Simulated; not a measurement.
# Te2Li2O8Ni, a composed functional: a self-consistent calculation at fixed positions

Program: an electronic-structure code (development build), plane waves with its own PAW datasets. The cell is a known structure type with other elements put in, at an estimated volume. It was generated, and needn't be a real material.

## Input

Lengths are in Å, energies in eV and positions fractional. Keys for the starting density, mixing and convergence are left out.

```yaml
crystal:
  lattice:
    - [5.345209, 0.0, 0.0]
    - [-2.62229, 5.510119, 0.0]
    - [0.16431, 2.381303, 5.897083]
  atoms:
    - { symbol: Te, position: [0.2643, 0.5337, 0.6649] }
    - { symbol: Te, position: [0.7357, 0.4663, 0.3351] }
    - { symbol: Li, position: [0.027, 0.072, 0.254] }
    - { symbol: Li, position: [0.973, 0.928, 0.746] }
    - { symbol: O, position: [0.9678, 0.2421, 0.9231] }
    - { symbol: O, position: [0.0322, 0.7579, 0.0769] }
    - { symbol: O, position: [0.5136, 0.7499, 0.81] }
    - { symbol: O, position: [0.4864, 0.2501, 0.19] }
    - { symbol: O, position: [0.5482, 0.7218, 0.3299] }
    - { symbol: O, position: [0.4518, 0.2782, 0.6701] }
    - { symbol: O, position: [0.0437, 0.7276, 0.543] }
    - { symbol: O, position: [0.9563, 0.2724, 0.457] }
    - { symbol: Ni, position: [0.5, 0.0, 0.0] }
kpoints:
  mp_grid: { grid: [4, 4, 3], shift: [0.0, 0.5, 0.0] }
magnetization:
  spin_polarized: false
scf:
  occupations: { method: fermi_dirac }
  lower_state_search: "off"
hamiltonian:
  pseudopotentials: { kind: paw }
  xc:
    exchange: { pbe: { weight: 1.0, kappa: 1.052, mu: 0.1604 } }
    correlation: { pbe: { weight: 1.0, beta: 0.0874 } }
basis:
  ecutwfc: 420
```

## Result

- Free energy: -24551.9005 eV per cell, -1888.6077 eV per atom (its zero depends on the PAW datasets)
- Energy extrapolated to zero smearing: -24551.7855 eV per cell
- Valence electrons: 104
- k-points at the start of the run: 24
- Spin: not polarised

Electrons near each atom are the smooth valence density's integral over a sphere (radii in Å: Te 1.40, Li 1.40, O 0.95, Ni 1.38). The spheres may overlap, only waves up to 11 Å⁻¹ are summed, and the values aren't ionic charges.

| Atom | Electrons |
|---|---|
| Te 1 | 14.33 |
| Te 2 | 14.33 |
| Li 3 | 2.77 |
| Li 4 | 2.77 |
| O 5 | 5.58 |
| O 6 | 5.58 |
| O 7 | 5.58 |
| O 8 | 5.58 |
| O 9 | 5.51 |
| O 10 | 5.51 |
| O 11 | 5.57 |
| O 12 | 5.57 |
| Ni 13 | 16.90 |

Long-wave Fourier components of the smooth valence density, as its integral over the cell times exp(-iG·r), in electrons:

| h k l | d, Å | Re | Im |
|---|---|---|---|
| 0 0 1 | 5.897 | 0.66 | 0.00 |
| 0 1 0 | 5.109 | -7.40 | 0.00 |
| 0 1 1 | 4.867 | 25.6 | 0.00 |
| 1 -1 0 | 4.736 | -14.4 | 0.00 |
| 1 0 0 | 4.734 | -13.3 | 0.00 |
| 1 0 1 | 4.103 | 6.34 | 0.00 |
| 1 -1 -1 | 4.002 | 8.66 | 0.00 |
| 1 -1 1 | 3.446 | -32.1 | 0.00 |
| 1 0 -1 | 3.384 | -30.8 | 0.00 |
| 0 1 -1 | 3.298 | 30.1 | 0.00 |
| 0 1 2 | 3.107 | 21.0 | 0.00 |
| 1 1 1 | 2.998 | -29.9 | 0.00 |
| 1 -2 -1 | 2.960 | -29.3 | 0.00 |
| 0 0 2 | 2.949 | 2.47 | 0.00 |

This state isn't known to be the ground state.
